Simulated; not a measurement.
# S2F8Mn2, a composed functional: a self-consistent calculation at fixed positions

Program: an electronic-structure code (development build), plane waves with its own PAW datasets. The cell is a known structure type with other elements put in, then strained and with its atoms displaced. It was generated, and needn't be a real material.

## Input

Lengths are in Å, energies in eV and positions fractional. Keys for the starting density, mixing and convergence are left out.

```yaml
crystal:
  lattice:
    - [2.782393, 4.248024, 0.000811]
    - [2.772017, -4.241232, 0.005812]
    - [-0.008612, 0.004256, -7.206381]
  atoms:
    - { symbol: S, position: [0.355031, 0.646358, 0.738857] }
    - { symbol: S, position: [0.656668, 0.388154, 0.222177] }
    - { symbol: F, position: [0.250378, 0.749688, 0.932769] }
    - { symbol: F, position: [0.734058, 0.242442, 0.427845] }
    - { symbol: F, position: [0.769495, 0.237475, 0.06036] }
    - { symbol: F, position: [0.249853, 0.748147, 0.555366] }
    - { symbol: Mn, position: [0.991911, 0.027713, 0.995433] }
    - { symbol: Mn, position: [0.96166, 0.975272, 0.482211] }
    - { symbol: F, position: [0.715582, 0.78588, 0.737] }
    - { symbol: F, position: [0.322004, 0.193606, 0.256145] }
    - { symbol: F, position: [0.817578, 0.71712, 0.224334] }
    - { symbol: F, position: [0.205626, 0.282539, 0.742808] }
kpoints:
  mp_grid: { grid: [4, 4, 3], shift: [0.0, 0.0, 0.5] }
magnetization:
  spin_polarized: false
scf:
  occupations: { method: fermi_dirac }
  lower_state_search: "off"
hamiltonian:
  pseudopotentials: { kind: paw }
  xc: { exchange: pbe, correlation: pbe }
basis:
  ecutwfc: 420
```

## Result

- Free energy: -16043.8114 eV per cell, -1336.9843 eV per atom (its zero depends on the PAW datasets)
- Energy extrapolated to zero smearing: -16043.5137 eV per cell
- Valence electrons: 98
- k-points at the start of the run: 26
- Spin: not polarised

Electrons near each atom are the smooth valence density's integral over a sphere (radii in Å: S 1.32, F 0.96, Mn 1.40). The spheres may overlap, only waves up to 11 Å⁻¹ are summed, and the values aren't ionic charges.

| Atom | Electrons |
|---|---|
| S 1 | 7.50 |
| S 2 | 8.03 |
| F 3 | 6.77 |
| F 4 | 6.74 |
| F 5 | 6.86 |
| F 6 | 6.81 |
| Mn 7 | 14.34 |
| Mn 8 | 14.09 |
| F 9 | 6.77 |
| F 10 | 6.82 |
| F 11 | 6.90 |
| F 12 | 6.76 |

Long-wave Fourier components of the smooth valence density, as its integral over the cell times exp(-iG·r), in electrons:

| h k l | d, Å | Re | Im |
|---|---|---|---|
| 0 0 1 | 7.206 | 0.56 | -1.41 |
| 1 0 0 | 4.653 | 20.5 | 3.99 |
| 0 1 0 | 4.643 | 21.1 | 0.46 |
| 1 -1 0 | 4.245 | 18.6 | 2.03 |
| 1 0 -1 | 3.912 | -13.0 | 0.14 |
| 0 1 -1 | 3.908 | 13.3 | -2.29 |
| 1 0 1 | 3.907 | 16.8 | -1.07 |
| 0 1 1 | 3.898 | -14.1 | -5.24 |
| 1 -1 1 | 3.659 | -18.6 | 2.08 |
| 1 -1 -1 | 3.655 | 18.5 | 0.79 |
| 0 0 2 | 3.603 | 10.3 | 0.09 |
| 1 0 -2 | 2.851 | 20.1 | 0.80 |
| 0 1 -2 | 2.850 | 20.3 | -4.04 |
| 1 0 2 | 2.847 | 24.2 | 4.43 |

This state isn't known to be the ground state.
